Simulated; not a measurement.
# S4CrNb2, r2SCAN: a self-consistent calculation at fixed positions

Program: an electronic-structure code (development build), plane waves with its own PAW datasets. The cell is a known structure type with other elements put in, then strained and with its atoms displaced. It was generated, and needn't be a real material.

## Input

Lengths are in Å, energies in eV and positions fractional. Keys for the starting density, mixing and convergence are left out.

```yaml
crystal:
  lattice:
    - [0.010927, 3.319433, -0.017114]
    - [3.80165, -1.674255, 5.234943]
    - [2.878512, 0.03656, -5.20151]
  atoms:
    - { symbol: S, position: [0.696398, 0.31735, 0.01918] }
    - { symbol: S, position: [0.399033, 0.727992, 0.016006] }
    - { symbol: Cr, position: [0.955967, 0.972019, 0.002832] }
    - { symbol: S, position: [0.897067, 0.783802, 0.564774] }
    - { symbol: S, position: [0.067769, 0.201702, 0.460631] }
    - { symbol: Nb, position: [0.261701, 0.489908, 0.288457] }
    - { symbol: Nb, position: [0.680583, 0.45416, 0.691147] }
kpoints:
  mp_grid: { grid: [6, 3, 4], shift: [0.5, 0.0, 0.0] }
magnetization:
  spin_polarized: true
scf:
  occupations: { method: fermi_dirac, width: 0.0304 }
hamiltonian:
  pseudopotentials: { kind: paw }
  xc: r2scan
basis:
  ecutwfc: 500
```

## Result

- Free energy: -16139.5531 eV per cell, -2305.6504 eV per atom (its zero depends on the PAW datasets)
- Energy extrapolated to zero smearing: -16139.5481 eV per cell
- Valence electrons: 64
- k-points at the start of the run: 36
- Spin: collinear
- Total spin moment of the cell: about 3.3 μB

Electrons near each atom are the smooth valence density's integral over a sphere (radii in Å: S 1.32, Cr 1.40, Nb 1.40). The spheres may overlap, only waves up to 11 Å⁻¹ are summed, and the values aren't ionic charges. The spin moments are the program's own, from other spheres that don't overlap.

| Atom | Electrons | Spin moment, μB |
|---|---|---|
| S 1 | 5.87 | -0.03 |
| S 2 | 5.69 | -0.04 |
| Cr 3 | 13.45 | 2.81 |
| S 4 | 5.53 | -0.01 |
| S 5 | 5.72 | -0.02 |
| Nb 6 | 11.80 | 0.02 |
| Nb 7 | 11.69 | -0.03 |

Long-wave Fourier components of the smooth valence density, as its integral over the cell times exp(-iG·r), in electrons:

| h k l | d, Å | Re | Im |
|---|---|---|---|
| 0 1 0 | 5.862 | -8.96 | -1.03 |
| 0 0 1 | 5.389 | 6.20 | -0.95 |
| 0 1 -1 | 5.212 | 13.9 | 2.89 |
| 0 1 1 | 3.329 | 10.7 | 3.63 |
| 0 2 -1 | 3.204 | 8.56 | 5.06 |
| 1 0 0 | 3.194 | 7.36 | 3.62 |
| 1 -1 0 | 3.193 | 12.4 | 1.86 |
| 0 1 -2 | 2.970 | 17.5 | 1.98 |
| 0 2 0 | 2.931 | 12.2 | 8.59 |
| 1 -1 1 | 2.913 | 15.8 | 2.48 |
| 1 0 -1 | 2.882 | 15.6 | 4.21 |
| 0 0 2 | 2.695 | 6.62 | -3.11 |
| 1 0 1 | 2.631 | -7.31 | 0.67 |
| 1 -1 -1 | 2.607 | -8.72 | 1.30 |

This state isn't known to be the ground state.
